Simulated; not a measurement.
# Br4Rb2H2Pd, PBE: a self-consistent calculation at fixed positions

Program: an electronic-structure code (development build), plane waves with its own PAW datasets. The cell is a known structure type with other elements put in, then strained and with its atoms displaced. It was generated, and needn't be a real material.

## Input

Lengths are in Å, energies in eV and positions fractional. Keys for the starting density, mixing and convergence are left out.

```yaml
crystal:
  lattice:
    - [-3.746228, 3.742889, 4.006937]
    - [3.807666, -3.737727, 4.05939]
    - [3.747341, 3.73884, -4.002126]
  atoms:
    - { symbol: Br, position: [0.18458, 0.158938, 0.371178] }
    - { symbol: Br, position: [0.232908, 0.811942, 0.022382] }
    - { symbol: Br, position: [0.806932, 0.815384, 0.589392] }
    - { symbol: Br, position: [0.803151, 0.218452, 0.022688] }
    - { symbol: Rb, position: [0.270904, 0.736649, 0.524704] }
    - { symbol: Rb, position: [0.713602, 0.251287, 0.495999] }
    - { symbol: H, position: [0.340784, 0.362266, 0.028982] }
    - { symbol: H, position: [0.617316, 0.622557, 0.001408] }
    - { symbol: Pd, position: [0.027345, 0.99985, 0.035222] }
kpoints:
  mp_grid: { grid: [4, 3, 4], shift: [0.0, 0.5, 0.5] }
magnetization:
  spin_polarized: false
scf:
  occupations: { method: fermi_dirac }
  lower_state_search: "off"
hamiltonian:
  pseudopotentials: { kind: paw }
  xc: pbe
basis:
  ecutwfc: 420
```

## Result

- Free energy: -24667.8605 eV per cell, -2740.8734 eV per atom (its zero depends on the PAW datasets)
- Energy extrapolated to zero smearing: -24667.8369 eV per cell
- Valence electrons: 66
- k-points at the start of the run: 24
- Spin: not polarised

Electrons near each atom are the smooth valence density's integral over a sphere (radii in Å: Br 1.40, Rb 1.40, H 0.66, Pd 1.40). The spheres may overlap, only waves up to 11 Å⁻¹ are summed, and the values aren't ionic charges.

| Atom | Electrons |
|---|---|
| Br 1 | 7.97 |
| Br 2 | 6.55 |
| Br 3 | 6.23 |
| Br 4 | 6.23 |
| Rb 5 | 7.48 |
| Rb 6 | 7.49 |
| H 7 | 0.43 |
| H 8 | 0.44 |
| Pd 9 | 18.72 |

Long-wave Fourier components of the smooth valence density, as its integral over the cell times exp(-iG·r), in electrons:

| h k l | d, Å | Re | Im |
|---|---|---|---|
| 0 1 0 | 5.556 | 22.0 | 0.07 |
| 1 0 0 | 5.489 | 18.1 | -2.99 |
| 0 1 -1 | 5.482 | 21.1 | 3.41 |
| 1 0 -1 | 5.472 | 21.2 | 0.40 |
| 0 0 1 | 5.317 | 5.72 | -5.19 |
| 1 -1 0 | 5.315 | 5.11 | -3.05 |
| 1 1 -1 | 4.033 | 19.5 | -1.79 |
| 1 -1 -1 | 3.777 | 12.8 | 1.83 |
| 1 -1 1 | 3.741 | 10.2 | -5.00 |
| 1 1 0 | 3.231 | 23.0 | -3.12 |
| 0 2 -1 | 3.228 | 21.4 | 4.45 |
| 2 0 -1 | 3.198 | 20.9 | -0.16 |
| 1 1 -2 | 3.195 | 20.9 | 6.37 |
| 0 1 1 | 3.127 | 6.40 | -4.17 |

This state isn't known to be the ground state.
